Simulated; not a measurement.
# CrO2H, revPBE0: a self-consistent calculation at fixed positions

Program: an electronic-structure code (development build), plane waves with its own PAW datasets. The cell is a known structure type with other elements put in, at an estimated volume. It was generated, and needn't be a real material.

## Input

Lengths are in Å, energies in eV and positions fractional. Keys for the starting density, mixing and convergence are left out.

```yaml
crystal:
  lattice:
    - [2.917088, 0.0, 0.0]
    - [-1.458544, 2.526276, 0.0]
    - [-1.458544, 0.842092, 4.549728]
  atoms:
    - { symbol: Cr, position: [0.0, 0.0, 0.0], spin: 3.0 }
    - { symbol: O, position: [0.4051, 0.5949, 0.2153] }
    - { symbol: O, position: [0.5949, 0.4051, 0.7847] }
    - { symbol: H, position: [0.5, 0.5, 0.5] }
kpoints:
  mp_grid: { grid: [4, 4, 2], shift: [0, 0, 0] }
magnetization:
  spin_polarized: true
scf:
  occupations: { method: fermi_dirac, width: 0.0748 }
hamiltonian:
  pseudopotentials: { kind: paw }
  xc: revpbe0
basis:
  ecutwfc: 420
```

## Result

The hybrid ran on the mesh above. Its free energy and density were then corrected to a 7×7×4 mesh, by adding the change that a revPBE run showed between the two meshes.

- Free energy: -4533.9171 eV per cell, -1133.4793 eV per atom (its zero depends on the PAW datasets)
- Valence electrons: 27
- k-points at the start of the run: 14
- Spin: collinear
- Total spin moment of the cell: about 3.0 μB

Electrons near each atom are the smooth valence density's integral over a sphere (radii in Å: Cr 1.40, O 0.95, H 0.66). The spheres may overlap, only waves up to 11 Å⁻¹ are summed, and the values aren't ionic charges. The spin moments are the program's own, from other spheres that don't overlap.

| Atom | Electrons | Spin moment, μB |
|---|---|---|
| Cr 1 | 14.44 | 2.44 |
| O 2 | 5.88 | 0.00 |
| O 3 | 5.88 | 0.00 |
| H 4 | 0.66 | 0.01 |

Long-wave Fourier components of the smooth valence density, as its integral over the cell times exp(-iG·r), in electrons:

| h k l | d, Å | Re | Im |
|---|---|---|---|
| 0 0 1 | 4.550 | 13.0 | 0.00 |
| 0 1 0 | 2.484 | 1.23 | 0.00 |
| 1 0 0 | 2.484 | 1.23 | 0.00 |
| 1 -1 -1 | 2.484 | 1.23 | 0.00 |
| 0 1 1 | 2.369 | 10.9 | 0.00 |
| 1 0 -1 | 2.369 | 10.9 | 0.00 |
| 1 -1 0 | 2.369 | 10.9 | 0.00 |
| 0 0 2 | 2.275 | 1.37 | 0.00 |
| 0 1 -1 | 2.030 | 2.51 | 0.00 |
| 1 0 1 | 2.030 | 2.51 | 0.00 |
| 1 -1 -2 | 2.030 | 2.51 | 0.00 |
| 1 -1 1 | 1.854 | 11.2 | 0.00 |
| 0 1 2 | 1.854 | 11.2 | 0.00 |
| 1 0 -2 | 1.854 | 11.2 | 0.00 |

This state isn't known to be the ground state. A hybrid can settle in a wrong state on a partly filled d or f shell, so these values are doubtful.
